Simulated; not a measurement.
# NdAl, a composed functional: a self-consistent calculation at fixed positions

Program: an electronic-structure code (development build), plane waves with its own PAW datasets. The cell is a known structure type with other elements put in, at an estimated volume. It was generated, and needn't be a real material.

## Input

Lengths are in Å, energies in eV and positions fractional. Keys for the starting density, mixing and convergence are left out.

```yaml
crystal:
  lattice:
    - [0.0, 2.923385, 2.923385]
    - [2.923385, 0.0, 2.923385]
    - [2.923385, 2.923385, 0.0]
  atoms:
    - { symbol: Nd, position: [0.5, 0.5, 0.5] }
    - { symbol: Al, position: [0.0, 0.0, 0.0] }
kpoints:
  mp_grid: { grid: [5, 5, 5], shift: [0.0, 0.0, 0.0] }
magnetization:
  spin_polarized: false
scf:
  occupations: { method: gaussian, width: 0.055 }
  lower_state_search: "off"
hamiltonian:
  pseudopotentials: { kind: paw }
  xc: { exchange: { slater: 0.71, pbe: 0.29 }, correlation: pbe }
basis:
  ecutwfc: 420
```

## Result

- Free energy: -7658.0258 eV per cell, -3829.0129 eV per atom (its zero depends on the PAW datasets)
- Energy extrapolated to zero smearing: -7658.0117 eV per cell
- Valence electrons: 17
- k-points at the start of the run: 10
- Spin: not polarised

Electrons near each atom are the smooth valence density's integral over a sphere (radii in Å: Nd 1.40, Al 1.40). The spheres may overlap, only waves up to 11 Å⁻¹ are summed, and the values aren't ionic charges.

| Atom | Electrons |
|---|---|
| Nd 1 | 11.58 |
| Al 2 | 2.12 |

Long-wave Fourier components of the smooth valence density, as its integral over the cell times exp(-iG·r), in electrons:

| h k l | d, Å | Re | Im |
|---|---|---|---|
| 1 1 1 | 3.376 | -6.67 | 0.00 |
| 0 0 1 | 3.376 | -6.67 | 0.00 |
| 0 1 0 | 3.376 | -6.67 | 0.00 |
| 1 0 0 | 3.376 | -6.67 | 0.00 |
| 0 1 1 | 2.923 | 6.57 | 0.00 |
| 1 0 1 | 2.923 | 6.57 | 0.00 |
| 1 1 0 | 2.923 | 6.57 | 0.00 |
| 1 2 1 | 2.067 | 3.34 | 0.00 |
| 2 1 1 | 2.067 | 3.34 | 0.00 |
| 0 1 -1 | 2.067 | 3.34 | 0.00 |
| 1 0 -1 | 2.067 | 3.34 | 0.00 |
| 1 1 2 | 2.067 | 3.34 | 0.00 |
| 1 -1 0 | 2.067 | 3.34 | 0.00 |
| 0 2 1 | 1.763 | -2.29 | 0.00 |

This state isn't known to be the ground state.
